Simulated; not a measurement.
# BiN2In2, r2SCAN: a self-consistent calculation at fixed positions

Program: an electronic-structure code (development build), plane waves with its own PAW datasets. The cell is a known structure type with other elements put in, at an estimated volume. It was generated, and needn't be a real material.

## Input

Lengths are in Å, energies in eV and positions fractional. Keys for the starting density, mixing and convergence are left out.

```yaml
crystal:
  lattice:
    - [0.0, 3.979461, 0.0]
    - [3.979461, 0.0, 0.0]
    - [1.989731, 1.989731, -6.650339]
  atoms:
    - { symbol: Bi, position: [0.0, 0.0, 0.0] }
    - { symbol: "N", position: [0.25, 0.75, 0.5] }
    - { symbol: "N", position: [0.75, 0.25, 0.5] }
    - { symbol: In, position: [0.344, 0.344, 0.312] }
    - { symbol: In, position: [0.656, 0.656, 0.688] }
kpoints:
  mp_grid: { grid: [5, 5, 3], shift: [0.0, 0.0, 0.0] }
magnetization:
  spin_polarized: false
scf:
  occupations: { method: fermi_dirac }
  lower_state_search: "off"
hamiltonian:
  pseudopotentials: { kind: paw }
  xc: r2scan
basis:
  ecutwfc: 500
```

## Result

- Free energy: -24399.6891 eV per cell, -4879.9378 eV per atom (its zero depends on the PAW datasets)
- Energy extrapolated to zero smearing: -24399.6081 eV per cell
- Valence electrons: 51
- k-points at the start of the run: 24
- Spin: not polarised

Electrons near each atom are the smooth valence density's integral over a sphere (radii in Å: Bi 1.40, N 1.02, In 1.40). The spheres may overlap, only waves up to 11 Å⁻¹ are summed, and the values aren't ionic charges.

| Atom | Electrons |
|---|---|
| Bi 1 | 12.69 |
| N 2 | 4.56 |
| N 3 | 4.56 |
| In 4 | 11.33 |
| In 5 | 11.33 |

Long-wave Fourier components of the smooth valence density, as its integral over the cell times exp(-iG·r), in electrons:

| h k l | d, Å | Re | Im |
|---|---|---|---|
| 0 0 1 | 6.650 | -5.13 | 0.00 |
| 0 1 1 | 3.812 | -0.24 | 0.00 |
| 1 0 1 | 3.812 | -0.24 | 0.00 |
| 0 1 0 | 3.812 | -0.24 | 0.00 |
| 1 0 0 | 3.812 | -0.24 | 0.00 |
| 0 0 2 | 3.325 | 4.44 | 0.00 |
| 0 1 2 | 2.962 | 22.3 | 0.00 |
| 1 0 2 | 2.962 | 22.3 | 0.00 |
| 0 1 -1 | 2.962 | 22.3 | 0.00 |
| 1 0 -1 | 2.962 | 22.3 | 0.00 |
| 1 1 1 | 2.814 | 15.0 | 0.00 |
| 1 -1 0 | 2.814 | 15.0 | 0.00 |
| 1 1 0 | 2.591 | 7.49 | 0.00 |
| 1 1 2 | 2.591 | 7.50 | 0.00 |

This state isn't known to be the ground state.
